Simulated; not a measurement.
# Ba2Sb2Li2, PBE: a self-consistent calculation at fixed positions

Program: an electronic-structure code (development build), plane waves with its own PAW datasets. The cell matches entry 2200086 of the Crystallography Open Database, at 0.977 times its volume per atom.

## Input

Lengths are in Å, energies in eV and positions fractional. Keys for the starting density, mixing and convergence are left out.

```yaml
crystal:
  lattice:
    - [4.860013, 0.0, 0.0]
    - [-2.430006, 4.208899, 0.0]
    - [0.0, 0.0, 8.943726]
  atoms:
    - { symbol: Ba, position: [0.0, 0.0, 0.0] }
    - { symbol: Ba, position: [0.0, 0.0, 0.5] }
    - { symbol: Sb, position: [0.6667, 0.3333, 0.25] }
    - { symbol: Sb, position: [0.3334, 0.6667, 0.75] }
    - { symbol: Li, position: [0.3333, 0.6667, 0.25] }
    - { symbol: Li, position: [0.6666, 0.3333, 0.75] }
kpoints:
  mp_grid: { grid: [4, 4, 2], shift: [0.0, 0.0, 0.5] }
magnetization:
  spin_polarized: false
scf:
  occupations: { method: fermi_dirac, width: 0.0119 }
  lower_state_search: "off"
hamiltonian:
  pseudopotentials: { kind: paw }
  xc: pbe
basis:
  ecutwfc: 420
```

## Result

- Free energy: -25283.1629 eV per cell, -4213.8605 eV per atom (its zero depends on the PAW datasets)
- Energy extrapolated to zero smearing: -25283.1629 eV per cell
- Valence electrons: 56
- k-points at the start of the run: 7
- Spin: not polarised

Electrons near each atom are the smooth valence density's integral over a sphere (radii in Å: Ba 1.40, Sb 1.40, Li 1.40). The spheres may overlap, only waves up to 11 Å⁻¹ are summed, and the values aren't ionic charges.

| Atom | Electrons |
|---|---|
| Ba 1 | 7.37 |
| Ba 2 | 7.37 |
| Sb 3 | 13.22 |
| Sb 4 | 13.22 |
| Li 5 | 2.68 |
| Li 6 | 2.68 |

Long-wave Fourier components of the smooth valence density, as its integral over the cell times exp(-iG·r), in electrons:

| h k l | d, Å | Re | Im |
|---|---|---|---|
| 0 0 2 | 4.472 | -16.3 | 0.00 |
| 0 1 0 | 4.209 | -2.55 | 0.00 |
| 1 0 0 | 4.209 | -2.55 | 0.00 |
| 1 -1 0 | 4.209 | -2.55 | 0.00 |
| 0 1 1 | 3.808 | -14.9 | 0.00 |
| 0 1 -1 | 3.808 | 14.9 | 0.00 |
| 1 0 1 | 3.808 | 14.9 | -0.01 |
| 1 0 -1 | 3.808 | -14.9 | 0.01 |
| 1 -1 1 | 3.808 | -14.9 | 0.01 |
| 1 -1 -1 | 3.808 | 14.9 | -0.01 |
| 0 1 2 | 3.065 | 18.0 | 0.00 |
| 0 1 -2 | 3.065 | 18.0 | 0.00 |
| 1 0 2 | 3.065 | 18.1 | 0.00 |
| 1 0 -2 | 3.065 | 18.1 | 0.00 |

This state isn't known to be the ground state.
